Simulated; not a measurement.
# Ba2BiYO6, LDA: a self-consistent calculation at fixed positions

Program: an electronic-structure code (development build), plane waves with its own PAW datasets. The cell is strained, with displaced atoms. It was generated, and needn't be a real material.

## Input

Lengths are in Å, energies in eV and positions fractional. Keys for the starting density, mixing and convergence are left out.

```yaml
crystal:
  lattice:
    - [-0.162032, 4.367746, 4.343229]
    - [4.226527, 0.091231, 4.089966]
    - [4.568612, 4.456567, -0.250853]
  atoms:
    - { symbol: Ba, position: [0.25038, 0.245634, 0.247372] }
    - { symbol: Ba, position: [0.747698, 0.747169, 0.741671] }
    - { symbol: Bi, position: [0.99284, 0.997685, 0.001665] }
    - { symbol: "Y", position: [0.50006, 0.49917, 0.496215] }
    - { symbol: O, position: [0.759776, 0.237338, 0.247917] }
    - { symbol: O, position: [0.238969, 0.754674, 0.241458] }
    - { symbol: O, position: [0.241414, 0.763837, 0.753679] }
    - { symbol: O, position: [0.751709, 0.244546, 0.758016] }
    - { symbol: O, position: [0.248976, 0.252929, 0.756941] }
    - { symbol: O, position: [0.748053, 0.753275, 0.255217] }
kpoints:
  mp_grid: { grid: [4, 4, 4], shift: [0.5, 0.5, 0.0] }
magnetization:
  spin_polarized: false
scf:
  occupations: { method: gaussian, width: 0.0354 }
  lower_state_search: "off"
hamiltonian:
  pseudopotentials: { kind: paw }
  xc: lda
basis:
  ecutwfc: 420
```

## Result

- Free energy: -30731.1172 eV per cell, -3073.1117 eV per atom (its zero depends on the PAW datasets)
- Energy extrapolated to zero smearing: -30731.1172 eV per cell
- Valence electrons: 82
- k-points at the start of the run: 32
- Spin: not polarised

Electrons near each atom are the smooth valence density's integral over a sphere (radii in Å: Ba 1.40, Bi 1.40, Y 1.40, O 0.95). The spheres may overlap, only waves up to 11 Å⁻¹ are summed, and the values aren't ionic charges.

| Atom | Electrons |
|---|---|
| Ba 1 | 7.30 |
| Ba 2 | 7.30 |
| Bi 3 | 13.02 |
| Y 4 | 9.13 |
| O 5 | 5.58 |
| O 6 | 5.61 |
| O 7 | 5.57 |
| O 8 | 5.61 |
| O 9 | 5.59 |
| O 10 | 5.62 |

Long-wave Fourier components of the smooth valence density, as the integral over the cell of the density times exp(-iG·r), in electrons:

| h k l | d, Å | Re | Im |
|---|---|---|---|
| 0 0 1 | 5.329 | 4.02 | -0.31 |
| 1 0 0 | 5.191 | 4.31 | 0.50 |
| 1 1 1 | 4.943 | 4.64 | 0.34 |
| 0 1 0 | 4.809 | 4.61 | 0.11 |
| 0 1 1 | 4.454 | 17.3 | -0.89 |
| 1 0 1 | 4.364 | 17.2 | -0.67 |
| 1 1 0 | 4.321 | 17.1 | 0.70 |
| 1 0 -1 | 3.295 | 12.6 | -0.12 |
| 1 1 2 | 3.183 | 12.0 | 0.38 |
| 2 1 1 | 3.077 | 11.3 | 1.03 |
| 0 1 -1 | 3.064 | 11.2 | -0.16 |
| 1 -1 0 | 3.055 | 11.3 | 0.11 |
| 1 2 1 | 2.938 | 10.5 | 2.30 |
| 0 1 2 | 2.795 | 2.23 | -0.28 |

This state isn't known to be the ground state.
